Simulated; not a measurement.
# NaCoO2, HSE06: a self-consistent calculation at fixed positions

Program: an electronic-structure code (development build), plane waves with its own PAW datasets. The cell is a known structure type with other elements put in, at an estimated volume. It was generated, and needn't be a real material.

## Input

Lengths are in Å, energies in eV and positions fractional. Keys for the starting density, mixing and convergence are left out.

```yaml
crystal:
  lattice:
    - [1.390629, 2.408639, 0.0]
    - [-1.390629, 2.408639, 0.0]
    - [0.0, -1.605759, 5.133233]
  atoms:
    - { symbol: Na, position: [0.0, 0.0, 0.0] }
    - { symbol: Co, position: [0.5, 0.5, 0.5], spin: 3.0 }
    - { symbol: O, position: [0.228, 0.228, 0.684] }
    - { symbol: O, position: [0.772, 0.772, 0.316] }
kpoints:
  mp_grid: { grid: [5, 5, 2], shift: [0, 0, 0] }
magnetization:
  spin_polarized: true
scf:
  occupations: { method: fermi_dirac }
hamiltonian:
  pseudopotentials: { kind: paw }
  xc: hse06
basis:
  ecutwfc: 420
```

## Result

The hybrid ran on the mesh above. Its free energy and density were then corrected to a 7×7×4 mesh, by adding the change that a PBE run showed between the two meshes.

- Free energy: -7745.9684 eV per cell, -1936.4921 eV per atom (its zero depends on the PAW datasets)
- Valence electrons: 38
- k-points at the start of the run: 18
- Spin: collinear, with every site's spin moment under 0.01 μB

Electrons near each atom are the smooth valence density's integral over a sphere (radii in Å: Na 1.40, Co 1.39, O 0.95). The spheres may overlap, only waves up to 11 Å⁻¹ are summed, and the values aren't ionic charges.

| Atom | Electrons |
|---|---|
| Na 1 | 8.71 |
| Co 2 | 18.58 |
| O 3 | 5.86 |
| O 4 | 5.86 |

Long-wave Fourier components of the smooth valence density, as its integral over the cell times exp(-iG·r), in electrons:

| h k l | d, Å | Re | Im |
|---|---|---|---|
| 0 0 1 | 5.133 | -11.6 | 0.00 |
| 0 0 2 | 2.567 | 12.1 | 0.00 |
| 1 1 -1 | 2.380 | -3.92 | 0.00 |
| 0 1 0 | 2.380 | -3.92 | 0.00 |
| 1 0 0 | 2.380 | -3.92 | 0.00 |
| 1 1 0 | 2.299 | 9.53 | 0.00 |
| 0 1 -1 | 2.299 | 9.53 | 0.00 |
| 1 0 -1 | 2.299 | 9.53 | 0.00 |
| 1 1 -2 | 2.042 | 20.5 | 0.00 |
| 0 1 1 | 2.042 | 20.5 | 0.00 |
| 1 0 1 | 2.042 | 20.5 | 0.00 |
| 1 1 1 | 1.897 | -0.47 | 0.00 |
| 0 1 -2 | 1.897 | -0.47 | 0.00 |
| 1 0 -2 | 1.897 | -0.47 | 0.00 |

This state isn't known to be the ground state. A hybrid can settle in a wrong state on a partly filled d or f shell, so these values are doubtful.
